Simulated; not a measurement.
# MnPtF6, PBE +U: a self-consistent calculation at fixed positions

Program: an electronic-structure code (development build), plane waves with its own PAW datasets. The cell is a known structure type with other elements put in, at an estimated volume. It was generated, and needn't be a real material.

## Input

Lengths are in Å, energies in eV and positions fractional. Keys for the starting density, mixing and convergence are left out.

```yaml
crystal:
  lattice:
    - [4.96774, 0.0, 0.0]
    - [-2.48387, 4.302193, 0.0]
    - [0.0, -2.868126, 4.70545]
  atoms:
    - { symbol: Mn, position: [0.0, 0.0, 0.0] }
    - { symbol: Pt, position: [0.5, 0.0, 0.5] }
    - { symbol: F, position: [0.2743, 0.1651, 0.7361] }
    - { symbol: F, position: [0.571, 0.8453, 0.7361] }
    - { symbol: F, position: [0.8908, 0.4618, 0.7361] }
    - { symbol: F, position: [0.7257, 0.8349, 0.2639] }
    - { symbol: F, position: [0.429, 0.1547, 0.2639] }
    - { symbol: F, position: [0.1092, 0.5382, 0.2639] }
kpoints:
  mp_grid: { grid: [5, 5, 4], shift: [0.0, 0.0, 0.0] }
magnetization:
  spin_polarized: true
scf:
  occupations: { method: fermi_dirac }
hamiltonian:
  pseudopotentials: { kind: paw }
  xc: pbe
  hubbard:
    projectors: all-electron-ortho-atomic
    sites: [{ species: Mn, l: d, u_eff: 2.6 }, { species: F, l: p, u_eff: 0.0 }]
    v: [{ species: [Mn, F], l: [d, p], v: 0.54, r_cut: 2.574 }]
basis:
  ecutwfc: 420
```

## Result

- Free energy: -21268.7607 eV per cell, -2658.5951 eV per atom (its zero depends on the PAW datasets)
- Energy extrapolated to zero smearing: -21268.7607 eV per cell
- Valence electrons: 75
- k-points at the start of the run: 51
- Spin: collinear
- Total spin moment of the cell: about 5.0 μB

Electrons near each atom are the smooth valence density's integral over a sphere (radii in Å: Mn 1.40, Pt 1.40, F 0.96). The spheres may overlap, only waves up to 11 Å⁻¹ are summed, and the values aren't ionic charges. The spin moments are the program's own, from other spheres that don't overlap.

| Atom | Electrons | Spin moment, μB |
|---|---|---|
| Mn 1 | 13.92 | 4.23 |
| Pt 2 | 18.05 | 0.04 |
| F 3 | 6.76 | 0.02 |
| F 4 | 6.76 | 0.02 |
| F 5 | 6.76 | 0.02 |
| F 6 | 6.76 | 0.02 |
| F 7 | 6.76 | 0.02 |
| F 8 | 6.76 | 0.02 |

Long-wave Fourier components of the smooth valence density, as its integral over the cell times exp(-iG·r), in electrons:

| h k l | d, Å | Re | Im |
|---|---|---|---|
| 0 0 1 | 4.705 | -5.02 | 0.00 |
| 0 1 -1 | 4.115 | -4.78 | 0.00 |
| 1 0 0 | 4.115 | -4.78 | 0.00 |
| 1 -1 0 | 4.115 | -4.78 | 0.00 |
| 0 1 0 | 3.674 | 24.7 | 0.00 |
| 1 0 -1 | 3.674 | 24.7 | 0.00 |
| 1 -1 1 | 3.674 | 24.7 | 0.00 |
| 1 0 1 | 2.728 | 18.8 | 0.00 |
| 0 1 -2 | 2.728 | 18.8 | 0.00 |
| 1 -1 -1 | 2.728 | 18.8 | 0.00 |
| 1 1 -1 | 2.484 | 3.83 | 0.00 |
| 1 -2 1 | 2.484 | 3.83 | 0.00 |
| 2 -1 0 | 2.484 | 3.83 | 0.00 |
| 0 1 1 | 2.360 | 3.07 | 0.00 |

This state isn't known to be the ground state.
